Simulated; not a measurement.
# Pd3Sm, r2SCAN: a self-consistent calculation at fixed positions

Program: an electronic-structure code (development build), plane waves with its own PAW datasets. The cell is a crystal's, with a point defect. It was generated, and needn't be a real material.

## Input

Lengths are in Å, energies in eV and positions fractional. Keys for the starting density, mixing and convergence are left out.

```yaml
crystal:
  lattice:
    - [4.023006, -0.030315, -0.007134]
    - [-0.030315, 3.996108, 0.05171]
    - [-0.007134, 0.05171, 4.043079]
  atoms:
    - { symbol: Pd, position: [0.036116, 0.035711, 0.005473] }
    - { symbol: Pd, position: [0.020255, 0.47717, 0.477822] }
    - { symbol: Sm, position: [0.457661, 0.959426, 0.502109] }
    - { symbol: Pd, position: [0.484296, 0.498833, 0.960364] }
kpoints:
  mp_grid: { grid: [5, 5, 5], shift: [0.5, 0.0, 0.5] }
magnetization:
  spin_polarized: false
scf:
  occupations: { method: fermi_dirac }
  lower_state_search: standard
hamiltonian:
  pseudopotentials: { kind: paw }
  xc: r2scan
basis:
  ecutwfc: 500
```

## Result

- Free energy: -29212.4360 eV per cell, -7303.1090 eV per atom (its zero depends on the PAW datasets)
- Energy extrapolated to zero smearing: -29212.3187 eV per cell
- Valence electrons: 70
- k-points at the start of the run: 63
- Spin: not polarised

Electrons near each atom are the smooth valence density's integral over a sphere (radii in Å: Pd 1.40, Sm 1.40). The spheres may overlap, only waves up to 11 Å⁻¹ are summed, and the values aren't ionic charges.

| Atom | Electrons |
|---|---|
| Pd 1 | 17.57 |
| Pd 2 | 17.56 |
| Sm 3 | 14.10 |
| Pd 4 | 17.56 |

Long-wave Fourier components of the smooth valence density, as its integral over the cell times exp(-iG·r), in electrons:

| h k l | d, Å | Re | Im |
|---|---|---|---|
| 0 0 1 | 4.042 | 2.76 | 1.19 |
| 1 0 0 | 4.023 | 3.03 | -9.25 |
| 0 1 0 | 3.995 | -3.61 | -2.44 |
| 0 1 1 | 2.878 | 2.78 | -4.60 |
| 1 -1 0 | 2.856 | 3.34 | 3.89 |
| 1 0 -1 | 2.856 | -2.99 | 4.80 |
| 1 0 1 | 2.847 | -2.96 | -4.79 |
| 1 1 0 | 2.813 | 2.88 | -7.89 |
| 0 1 -1 | 2.805 | 3.39 | -1.51 |
| 1 -1 -1 | 2.356 | 33.3 | -4.71 |
| 1 1 1 | 2.326 | 31.1 | 3.41 |
| 1 -1 1 | 2.310 | 32.8 | 1.46 |
| 1 1 -1 | 2.292 | 31.2 | -2.84 |
| 0 0 2 | 2.021 | 26.5 | 5.03 |

This state isn't known to be the ground state.
